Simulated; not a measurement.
# Ni5ScSr2Ag2Bi2, PBE: a self-consistent calculation at fixed positions

Program: an electronic-structure code (development build), plane waves with its own PAW datasets. The cell is a stack of two films. It was generated, and needn't be a real material.

## Input

Lengths are in Å, energies in eV and positions fractional. Keys for the starting density, mixing and convergence are left out.

```yaml
crystal:
  lattice:
    - [4.845646, 0.02502, -0.04452]
    - [-2.401155, 4.199406, 0.034915]
    - [-0.122807, 0.040308, 13.255691]
  atoms:
    - { symbol: Ni, position: [0.983649, 0.448034, 0.213434] }
    - { symbol: Ni, position: [0.985753, 0.930065, 0.213712] }
    - { symbol: Ni, position: [0.466615, 0.903813, 0.209944] }
    - { symbol: Sc, position: [0.480085, 0.44263, 0.072623] }
    - { symbol: Ni, position: [0.800975, 0.086532, 0.069855] }
    - { symbol: Ni, position: [0.157612, 0.764671, 0.069469] }
    - { symbol: Sr, position: [0.312533, 0.931232, 0.384633] }
    - { symbol: Sr, position: [0.302667, 0.938635, 0.71256] }
    - { symbol: Ag, position: [0.665531, 0.60001, 0.544304] }
    - { symbol: Ag, position: [0.972764, 0.260852, 0.880317] }
    - { symbol: Bi, position: [0.642741, 0.610619, 0.882056] }
    - { symbol: Bi, position: [0.961806, 0.248723, 0.543453] }
kpoints:
  mp_grid: { grid: [4, 4, 2], shift: [0.5, 0.0, 0.5] }
magnetization:
  spin_polarized: false
scf:
  occupations: { method: methfessel_paxton, width: 0.0424 }
  lower_state_search: "off"
hamiltonian:
  pseudopotentials: { kind: paw }
  xc: pbe
basis:
  ecutwfc: 420
```

## Result

- Free energy: -78397.9173 eV per cell, -6533.1598 eV per atom (its zero depends on the PAW datasets)
- Energy extrapolated to zero smearing: -78397.9166 eV per cell
- Valence electrons: 189
- k-points at the start of the run: 16
- Spin: not polarised

Electrons near each atom are the smooth valence density's integral over a sphere (radii in Å: Ni 1.38, Sc 1.40, Sr 1.40, Ag 1.40, Bi 1.40). The spheres may overlap, only waves up to 11 Å⁻¹ are summed, and the values aren't ionic charges.

| Atom | Electrons |
|---|---|
| Ni 1 | 17.75 |
| Ni 2 | 17.80 |
| Ni 3 | 17.96 |
| Sc 4 | 9.58 |
| Ni 5 | 17.67 |
| Ni 6 | 17.66 |
| Sr 7 | 8.18 |
| Sr 8 | 7.97 |
| Ag 9 | 18.13 |
| Ag 10 | 18.12 |
| Bi 11 | 13.04 |
| Bi 12 | 13.02 |

Long-wave Fourier components of the smooth valence density, as its integral over the cell times exp(-iG·r), in electrons:

| h k l | d, Å | Re | Im |
|---|---|---|---|
| 0 0 1 | 13.254 | 37.2 | -37.0 |
| 0 0 2 | 6.627 | 4.15 | -37.9 |
| 0 0 3 | 4.418 | -47.3 | 27.2 |
| 1 0 0 | 4.219 | 27.7 | 15.2 |
| 0 1 0 | 4.212 | 9.53 | 9.96 |
| 1 -1 0 | 4.181 | -13.1 | 15.5 |
| 1 0 -1 | 4.035 | 23.5 | 10.5 |
| 0 1 1 | 4.021 | 26.5 | -22.4 |
| 1 -1 -1 | 4.009 | -9.99 | -10.3 |
| 0 1 -1 | 4.007 | -8.41 | 21.7 |
| 1 0 1 | 4.005 | 4.63 | -12.1 |
| 1 -1 1 | 3.966 | -15.1 | 37.4 |
| 1 0 -2 | 3.580 | -7.43 | 22.0 |
| 1 -1 -2 | 3.567 | 23.1 | -4.32 |

This state isn't known to be the ground state.
